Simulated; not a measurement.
# Rh2La2In4, PBE with spin-orbit coupling: a self-consistent calculation at fixed positions

Program: an electronic-structure code (development build), plane waves with its own PAW datasets. The cell is strained, with displaced atoms. It was generated, and needn't be a real material.

## Input

Lengths are in Å, energies in eV and positions fractional. Keys for the starting density, mixing and convergence are left out.

```yaml
crystal:
  lattice:
    - [4.510686, 0.08896, -0.007389]
    - [2.153551, -5.178159, 0.013594]
    - [0.013108, 0.026803, -8.119518]
  atoms:
    - { symbol: Rh, position: [0.787174, 0.421522, 0.754741], spin: 1, spin_axis: [0.00161, 0.0033, -0.99999] }
    - { symbol: Rh, position: [0.226364, 0.557736, 0.253369], spin: 1, spin_axis: [0.00161, 0.0033, -0.99999] }
    - { symbol: La, position: [0.063786, 0.868637, 0.748423] }
    - { symbol: La, position: [0.931543, 0.11958, 0.254738] }
    - { symbol: In, position: [0.363264, 0.287717, 0.944464] }
    - { symbol: In, position: [0.65276, 0.694771, 0.450766] }
    - { symbol: In, position: [0.644758, 0.704151, 0.053888] }
    - { symbol: In, position: [0.338882, 0.293469, 0.553347] }
kpoints:
  mp_grid: { grid: [4, 4, 3], shift: [0.0, 0.5, 0.5] }
magnetization:
  noncollinear: true
  spin_orbit: true
scf:
  occupations: { method: fermi_dirac, width: 0.0622 }
hamiltonian:
  pseudopotentials: { kind: paw_fr }
  xc: pbe
basis:
  ecutwfc: 420
```

## Result

- Free energy: -47724.3677 eV per cell, -5965.5460 eV per atom (its zero depends on the PAW datasets)
- Energy extrapolated to zero smearing: -47724.3434 eV per cell
- Valence electrons: 108
- k-points at the start of the run: 48
- Spin: spinor wavefunctions, with every site's spin moment under 0.01 μB

Electrons near each atom are the smooth valence density's integral over a sphere (radii in Å: Rh 1.40, La 1.40, In 1.40). The spheres may overlap, only waves up to 11 Å⁻¹ are summed, and the values aren't ionic charges.

| Atom | Electrons |
|---|---|
| Rh 1 | 16.26 |
| Rh 2 | 16.23 |
| La 3 | 8.23 |
| La 4 | 8.22 |
| In 5 | 11.53 |
| In 6 | 11.53 |
| In 7 | 11.52 |
| In 8 | 11.54 |

Long-wave Fourier components of the smooth valence density, as its integral over the cell times exp(-iG·r), in electrons:

| h k l | d, Å | Re | Im |
|---|---|---|---|
| 0 0 1 | 8.119 | -0.40 | 0.41 |
| 0 1 0 | 5.220 | -27.8 | -1.71 |
| 0 1 -1 | 4.404 | -13.8 | -0.85 |
| 0 1 1 | 4.378 | 15.0 | 0.52 |
| 1 0 0 | 4.199 | -6.27 | -0.01 |
| 1 1 0 | 4.081 | -5.38 | -0.02 |
| 0 0 2 | 4.060 | -8.80 | 1.35 |
| 1 0 1 | 3.738 | -12.3 | 2.02 |
| 1 0 -1 | 3.721 | 9.40 | 0.11 |
| 1 1 1 | 3.647 | 11.7 | -0.01 |
| 1 1 -1 | 3.646 | -10.5 | 0.22 |
| 0 1 -2 | 3.215 | 6.18 | 2.16 |
| 0 1 2 | 3.194 | 8.29 | 0.28 |
| 1 0 2 | 2.927 | -25.2 | 0.42 |

This state isn't known to be the ground state.
